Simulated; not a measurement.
# Cr2Ce2S4O2, PBE: a self-consistent calculation at fixed positions

Program: an electronic-structure code (development build), plane waves with its own PAW datasets. The cell is disordered. It was generated, and needn't be a real material.

## Input

Lengths are in Å, energies in eV and positions fractional. Keys for the starting density, mixing and convergence are left out.

```yaml
crystal:
  lattice:
    - [5.699995, -0.62098, 0.188533]
    - [0.637703, 5.355876, 0.047936]
    - [-0.700163, 0.149573, 5.462705]
  atoms:
    - { symbol: Cr, position: [0.663083, 0.901783, 0.333624] }
    - { symbol: Cr, position: [0.517618, 0.254797, 0.008026] }
    - { symbol: Ce, position: [0.272668, 0.555673, 0.378046] }
    - { symbol: Ce, position: [0.004265, 0.033636, 0.961335] }
    - { symbol: S, position: [0.821768, 0.560138, 0.114117] }
    - { symbol: S, position: [0.884914, 0.262476, 0.411218] }
    - { symbol: O, position: [0.944413, 0.625075, 0.669339] }
    - { symbol: O, position: [0.590182, 0.875573, 0.802526] }
    - { symbol: S, position: [0.33206, 0.652526, 0.881765] }
    - { symbol: S, position: [0.34334, 0.088773, 0.621059] }
kpoints:
  mp_grid: { grid: [3, 4, 4], shift: [0.0, 0.0, 0.5] }
magnetization:
  spin_polarized: false
scf:
  occupations: { method: fermi_dirac }
  lower_state_search: "off"
hamiltonian:
  pseudopotentials: { kind: paw }
  xc: pbe
basis:
  ecutwfc: 420
```

## Result

- Free energy: -24647.8617 eV per cell, -2464.7862 eV per atom (its zero depends on the PAW datasets)
- Energy extrapolated to zero smearing: -24647.5961 eV per cell
- Valence electrons: 88
- k-points at the start of the run: 24
- Spin: not polarised

Electrons near each atom are the smooth valence density's integral over a sphere (radii in Å: Cr 1.40, Ce 1.40, S 1.32, O 0.95). The spheres may overlap, only waves up to 11 Å⁻¹ are summed, and the values aren't ionic charges.

| Atom | Electrons |
|---|---|
| Cr 1 | 13.20 |
| Cr 2 | 13.32 |
| Ce 3 | 9.43 |
| Ce 4 | 9.35 |
| S 5 | 5.45 |
| S 6 | 5.41 |
| O 7 | 5.42 |
| O 8 | 5.53 |
| S 9 | 5.41 |
| S 10 | 5.43 |

Long-wave Fourier components of the smooth valence density, as its integral over the cell times exp(-iG·r), in electrons:

| h k l | d, Å | Re | Im |
|---|---|---|---|
| 1 0 0 | 5.710 | -9.69 | 7.00 |
| 0 0 1 | 5.482 | 6.93 | -4.28 |
| 0 1 0 | 5.392 | 6.42 | 2.17 |
| 1 0 -1 | 4.161 | -13.1 | -1.19 |
| 1 1 0 | 3.945 | -8.68 | 14.0 |
| 1 -1 0 | 3.896 | -2.74 | 6.36 |
| 0 1 1 | 3.887 | 1.16 | -8.41 |
| 0 1 -1 | 3.803 | 4.12 | -10.9 |
| 1 0 1 | 3.776 | 1.35 | 4.12 |
| 1 -1 -1 | 3.306 | -4.38 | -13.1 |
| 1 1 -1 | 3.282 | 5.97 | 3.70 |
| 1 1 1 | 3.127 | 14.8 | 3.68 |
| 1 -1 1 | 3.060 | 15.3 | -14.1 |
| 2 0 0 | 2.855 | 6.36 | -1.57 |

This state isn't known to be the ground state.
